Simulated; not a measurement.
# S4Ba2Co2, r2SCAN +U: a self-consistent calculation at fixed positions

Program: an electronic-structure code (development build), plane waves with its own PAW datasets. The cell is a known structure type with other elements put in, at an estimated volume. It was generated, and needn't be a real material.

## Input

Lengths are in Å, energies in eV and positions fractional. Keys for the starting density, mixing and convergence are left out.

```yaml
crystal:
  lattice:
    - [4.505784, 0.0, 0.0]
    - [0.0, 4.505784, 0.0]
    - [0.0, 0.0, 9.045133]
  atoms:
    - { symbol: S, position: [0.75, 0.25, 0.5], spin: 0.0 }
    - { symbol: S, position: [0.25, 0.75, 0.5], spin: 0.0 }
    - { symbol: S, position: [0.25, 0.25, 0.1528], spin: 0.0 }
    - { symbol: S, position: [0.75, 0.75, 0.8472], spin: 0.0 }
    - { symbol: Ba, position: [0.25, 0.25, 0.8048], spin: 0.0 }
    - { symbol: Ba, position: [0.75, 0.75, 0.1952], spin: 0.0 }
    - { symbol: Co, position: [0.25, 0.25, 0.4135], spin: 3.0 }
    - { symbol: Co, position: [0.75, 0.75, 0.5865], spin: -3.0 }
kpoints:
  mp_grid: { grid: [4, 4, 2], shift: [0.0, 0.0, 0.0] }
magnetization:
  spin_polarized: true
scf:
  occupations: { method: fermi_dirac }
hamiltonian:
  pseudopotentials: { kind: paw }
  xc: r2scan
  hubbard:
    projectors: all-electron-ortho-atomic
    sites: [{ species: Co, l: d, u_eff: 3.6 }]
    double_counting: amf
basis:
  ecutwfc: 500
```

## Result

- Free energy: -25829.7752 eV per cell, -3228.7219 eV per atom (its zero depends on the PAW datasets)
- Energy extrapolated to zero smearing: -25829.7750 eV per cell
- Valence electrons: 78
- k-points at the start of the run: 20 (the crystal's symmetry wasn't imposed)
- Spin: collinear
- Total spin moment of the cell: about 0.0 μB

Electrons near each atom are the smooth valence density's integral over a sphere (radii in Å: S 1.32, Ba 1.40, Co 1.39). The spheres may overlap, only waves up to 11 Å⁻¹ are summed, and the values aren't ionic charges. The spin moments are the program's own, from other spheres that don't overlap.

| Atom | Electrons | Spin moment, μB |
|---|---|---|
| S 1 | 5.54 | 0.01 |
| S 2 | 5.54 | -0.01 |
| S 3 | 5.40 | 0.01 |
| S 4 | 5.40 | -0.01 |
| Ba 5 | 7.34 | 0.00 |
| Ba 6 | 7.34 | 0.00 |
| Co 7 | 16.47 | 0.88 |
| Co 8 | 16.47 | -0.88 |

Long-wave Fourier components of the smooth valence density, as its integral over the cell times exp(-iG·r), in electrons:

| h k l | d, Å | Re | Im |
|---|---|---|---|
| 0 0 1 | 9.045 | -26.7 | 0.00 |
| 0 0 2 | 4.523 | 9.96 | 0.00 |
| 0 1 1 | 4.033 | -11.3 | 0.00 |
| 0 1 -1 | 4.033 | 11.3 | 0.00 |
| 1 0 1 | 4.033 | -11.3 | -0.01 |
| 1 0 -1 | 4.033 | 11.3 | 0.01 |
| 0 1 2 | 3.192 | 22.0 | 0.00 |
| 0 1 -2 | 3.192 | -21.9 | 0.00 |
| 1 0 2 | 3.192 | 21.9 | 0.02 |
| 1 0 -2 | 3.192 | -21.9 | -0.02 |
| 1 1 0 | 3.186 | -33.2 | -0.01 |
| 1 -1 0 | 3.186 | 33.2 | 0.01 |
| 0 0 3 | 3.015 | -15.1 | 0.00 |
| 1 1 1 | 3.005 | 10.6 | 0.00 |

This state isn't known to be the ground state.
